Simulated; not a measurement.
# Ba2Bi2O6, PBEsol with spin-orbit coupling: a self-consistent calculation at fixed positions

Program: an electronic-structure code (development build), plane waves with its own PAW datasets. The cell matches entry 2100570 of the Crystallography Open Database, at 1.017 times its volume per atom.

## Input

Lengths are in Å, energies in eV and positions fractional. Keys for the starting density, mixing and convergence are left out.

```yaml
crystal:
  lattice:
    - [3.092423, 3.083232, 4.353389]
    - [3.092423, -3.083232, 4.353389]
    - [3.127186, 3.083232, -4.353389]
  atoms:
    - { symbol: Ba, position: [0.249, 0.5034, 0.2544] }
    - { symbol: Ba, position: [0.751, 0.4966, 0.7456] }
    - { symbol: Bi, position: [0.0, 0.0, 0.0] }
    - { symbol: Bi, position: [0.5, 0.0, 0.5] }
    - { symbol: O, position: [0.2611, 0.0664, 0.8053] }
    - { symbol: O, position: [0.7389, 0.9336, 0.1947] }
    - { symbol: O, position: [0.22253, 0.0043, 0.29777] }
    - { symbol: O, position: [0.29347, 0.4797, 0.70223] }
    - { symbol: O, position: [0.77747, 0.9957, 0.70223] }
    - { symbol: O, position: [0.70653, 0.5203, 0.29777] }
kpoints:
  mp_grid: { grid: [4, 4, 4], shift: [0.5, 0.5, 0.0] }
magnetization:
  noncollinear: true
  spin_orbit: true
scf:
  occupations: { method: fermi_dirac }
hamiltonian:
  pseudopotentials: { kind: paw_fr }
  xc: pbesol
basis:
  ecutwfc: 420
```

## Result

- Free energy: -39668.0726 eV per cell, -3966.8073 eV per atom (its zero depends on the PAW datasets)
- Energy extrapolated to zero smearing: -39668.0658 eV per cell
- Valence electrons: 86
- k-points at the start of the run: 64 (the crystal's symmetry wasn't imposed)
- Spin: spinor wavefunctions, with every site's spin moment under 0.01 μB

Electrons near each atom are the smooth valence density's integral over a sphere (radii in Å: Ba 1.40, Bi 1.40, O 0.95). The spheres may overlap, only waves up to 11 Å⁻¹ are summed, and the values aren't ionic charges.

| Atom | Electrons |
|---|---|
| Ba 1 | 7.34 |
| Ba 2 | 7.34 |
| Bi 3 | 12.77 |
| Bi 4 | 13.16 |
| O 5 | 5.61 |
| O 6 | 5.61 |
| O 7 | 5.61 |
| O 8 | 5.61 |
| O 9 | 5.61 |
| O 10 | 5.61 |

Long-wave Fourier components of the smooth valence density, as its integral over the cell times exp(-iG·r), in electrons:

| h k l | d, Å | Re | Im |
|---|---|---|---|
| 0 0 1 | 5.071 | -3.12 | 0.00 |
| 1 1 0 | 5.051 | -1.73 | 0.00 |
| 0 1 -1 | 5.032 | -1.73 | 0.00 |
| 1 0 0 | 5.032 | -1.73 | 0.00 |
| 0 1 0 | 4.379 | 19.5 | 0.00 |
| 1 0 1 | 4.379 | 19.5 | 0.00 |
| 1 1 -1 | 4.353 | 18.3 | 0.00 |
| 1 1 1 | 3.110 | 11.4 | 0.00 |
| 0 1 -2 | 3.092 | 14.9 | 0.00 |
| 1 0 -1 | 3.092 | 14.9 | 0.00 |
| 1 -1 1 | 3.083 | 14.1 | 0.00 |
| 1 2 -1 | 3.083 | 15.1 | 0.00 |
| 2 1 0 | 3.083 | 15.1 | 0.00 |
| 0 1 1 | 2.648 | 6.80 | 0.00 |

This state isn't known to be the ground state.
